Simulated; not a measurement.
# Cr2ZrO3, PBEsol +U: a self-consistent calculation at fixed positions

Program: an electronic-structure code (development build), plane waves with its own PAW datasets. The cell is a known structure type with other elements put in, at an estimated volume. It was generated, and needn't be a real material.

## Input

Lengths are in Å, energies in eV and positions fractional. Keys for the starting density, mixing and convergence are left out.

```yaml
crystal:
  lattice:
    - [2.625366, 4.547267, 0.0]
    - [-2.625366, 4.547267, 0.0]
    - [0.0, 0.0, 3.53075]
  atoms:
    - { symbol: Cr, position: [0.3333, 0.3334, 0.5] }
    - { symbol: Cr, position: [0.6666, 0.6667, 0.5] }
    - { symbol: Zr, position: [0.0, 0.0, 0.0] }
    - { symbol: O, position: [0.5, 0.5, 0.0] }
    - { symbol: O, position: [0.5, 0.0, 0.0] }
    - { symbol: O, position: [0.0, 0.5, 0.0] }
kpoints:
  mp_grid: { grid: [4, 4, 5], shift: [0.0, 0.0, 0.5] }
magnetization:
  spin_polarized: true
scf:
  occupations: { method: fermi_dirac }
hamiltonian:
  pseudopotentials: { kind: paw }
  xc: pbesol
  hubbard:
    projectors: all-electron-ortho-atomic
    sites: [{ species: Cr, l: d, u_eff: 5.31 }]
    double_counting: amf
basis:
  ecutwfc: 420
```

## Result

- Free energy: -12512.6852 eV per cell, -2085.4475 eV per atom (its zero depends on the PAW datasets)
- Energy extrapolated to zero smearing: -12512.6576 eV per cell
- Valence electrons: 58
- k-points at the start of the run: 42 (the crystal's symmetry wasn't imposed)
- Spin: collinear
- Total spin moment of the cell: about 0.0 μB

Electrons near each atom are the smooth valence density's integral over a sphere (radii in Å: Cr 1.40, Zr 1.40, O 0.95). The spheres may overlap, only waves up to 11 Å⁻¹ are summed, and the values aren't ionic charges. The spin moments are the program's own, from other spheres that don't overlap.

| Atom | Electrons | Spin moment, μB |
|---|---|---|
| Cr 1 | 12.84 | 0.00 |
| Cr 2 | 12.84 | 0.00 |
| Zr 3 | 9.60 | -0.01 |
| O 4 | 5.54 | -0.04 |
| O 5 | 5.54 | 0.02 |
| O 6 | 5.54 | 0.02 |

Long-wave Fourier components of the smooth valence density, as its integral over the cell times exp(-iG·r), in electrons:

| h k l | d, Å | Re | Im |
|---|---|---|---|
| 0 1 0 | 4.547 | -8.36 | 0.01 |
| 1 0 0 | 4.547 | -8.36 | -0.01 |
| 1 1 0 | 4.547 | -8.34 | 0.00 |
| 0 0 1 | 3.531 | 1.00 | 0.01 |
| 0 1 1 | 2.789 | 9.81 | -0.01 |
| 0 1 -1 | 2.789 | 9.81 | -0.01 |
| 1 0 1 | 2.789 | 9.81 | 0.01 |
| 1 0 -1 | 2.789 | 9.81 | 0.01 |
| 1 1 1 | 2.789 | 9.79 | 0.00 |
| 1 1 -1 | 2.789 | 9.79 | 0.00 |
| 1 -1 0 | 2.625 | 17.9 | 0.02 |
| 1 2 0 | 2.625 | 17.9 | -0.01 |
| 2 1 0 | 2.625 | 17.9 | 0.01 |
| 0 2 0 | 2.274 | 7.00 | -0.02 |

This state isn't known to be the ground state.
